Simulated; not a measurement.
# Cr2SmAl2, PBEsol with spin-orbit coupling: a self-consistent calculation at fixed positions

Program: an electronic-structure code (development build), plane waves with its own PAW datasets. The cell is a known structure type with other elements put in, at an estimated volume. It was generated, and needn't be a real material.

## Input

Lengths are in Å, energies in eV and positions fractional. Keys for the starting density, mixing and convergence are left out.

```yaml
crystal:
  lattice:
    - [0.0, 4.204371, 0.0]
    - [4.204371, 0.0, 0.0]
    - [2.102185, 2.102185, -5.469363]
  atoms:
    - { symbol: Cr, position: [0.3798, 0.3798, 0.2404], spin: 3, spin_axis: [0.33769, 0.33769, -0.87859] }
    - { symbol: Cr, position: [0.6202, 0.6202, 0.7596], spin: -3, spin_axis: [0.33769, 0.33769, -0.87859] }
    - { symbol: Sm, position: [0.0, 0.0, 0.0], spin: 5, spin_axis: [0.33769, 0.33769, -0.87859] }
    - { symbol: Al, position: [0.75, 0.25, 0.5] }
    - { symbol: Al, position: [0.25, 0.75, 0.5] }
kpoints:
  mp_grid: { grid: [5, 5, 4], shift: [0.0, 0.0, 0.5] }
magnetization:
  noncollinear: true
  spin_orbit: true
scf:
  occupations: { method: cold, width: 0.1489 }
hamiltonian:
  pseudopotentials: { kind: paw_fr }
  xc: pbesol
basis:
  ecutwfc: 420
```

## Result

- Free energy: -15899.2154 eV per cell, -3179.8431 eV per atom (its zero depends on the PAW datasets)
- Energy extrapolated to zero smearing: -15899.2188 eV per cell
- Valence electrons: 50
- k-points at the start of the run: 50
- Spin: spinor wavefunctions
- Total spin moment of the cell: about (0.0, 0.0, 0.1) μB

Electrons near each atom are the smooth valence density's integral over a sphere (radii in Å: Cr 1.40, Sm 1.40, Al 1.40). The spheres may overlap, only waves up to 11 Å⁻¹ are summed, and the values aren't ionic charges. The spin moments are the program's own, under a smooth weight round each atom that overlaps its neighbours', so an atom can show some of a neighbour's spin and they needn't add up to the total.

| Atom | Electrons | Spin moment (x, y, z), μB |
|---|---|---|
| Cr 1 | 13.34 | 0.02, 0.02, -2.54 |
| Cr 2 | 13.34 | 0.01, 0.01, -2.54 |
| Sm 3 | 13.71 | -0.02, -0.02, 5.20 |
| Al 4 | 2.28 | 0.00, 0.00, -0.04 |
| Al 5 | 2.28 | 0.00, 0.00, -0.04 |

Long-wave Fourier components of the smooth valence density, as its integral over the cell times exp(-iG·r), in electrons:

| h k l | d, Å | Re | Im |
|---|---|---|---|
| 0 0 1 | 5.469 | 10.6 | 0.00 |
| 0 1 0 | 3.925 | -5.05 | 0.00 |
| 1 0 0 | 3.925 | -5.05 | 0.00 |
| 0 1 1 | 3.925 | -5.04 | 0.00 |
| 1 0 1 | 3.925 | -5.04 | 0.00 |
| 1 -1 0 | 2.973 | 26.2 | 0.00 |
| 1 1 1 | 2.973 | 26.2 | 0.00 |
| 0 1 -1 | 2.755 | 19.3 | 0.00 |
| 1 0 -1 | 2.755 | 19.3 | 0.00 |
| 0 1 2 | 2.755 | 19.3 | 0.00 |
| 1 0 2 | 2.755 | 19.3 | 0.00 |
| 0 0 2 | 2.735 | -8.90 | 0.00 |
| 1 1 0 | 2.612 | 8.88 | 0.00 |
| 1 -1 1 | 2.612 | 8.88 | 0.00 |

This state isn't known to be the ground state. An open f shell has many self-consistent states, and a run often ends in a higher one.
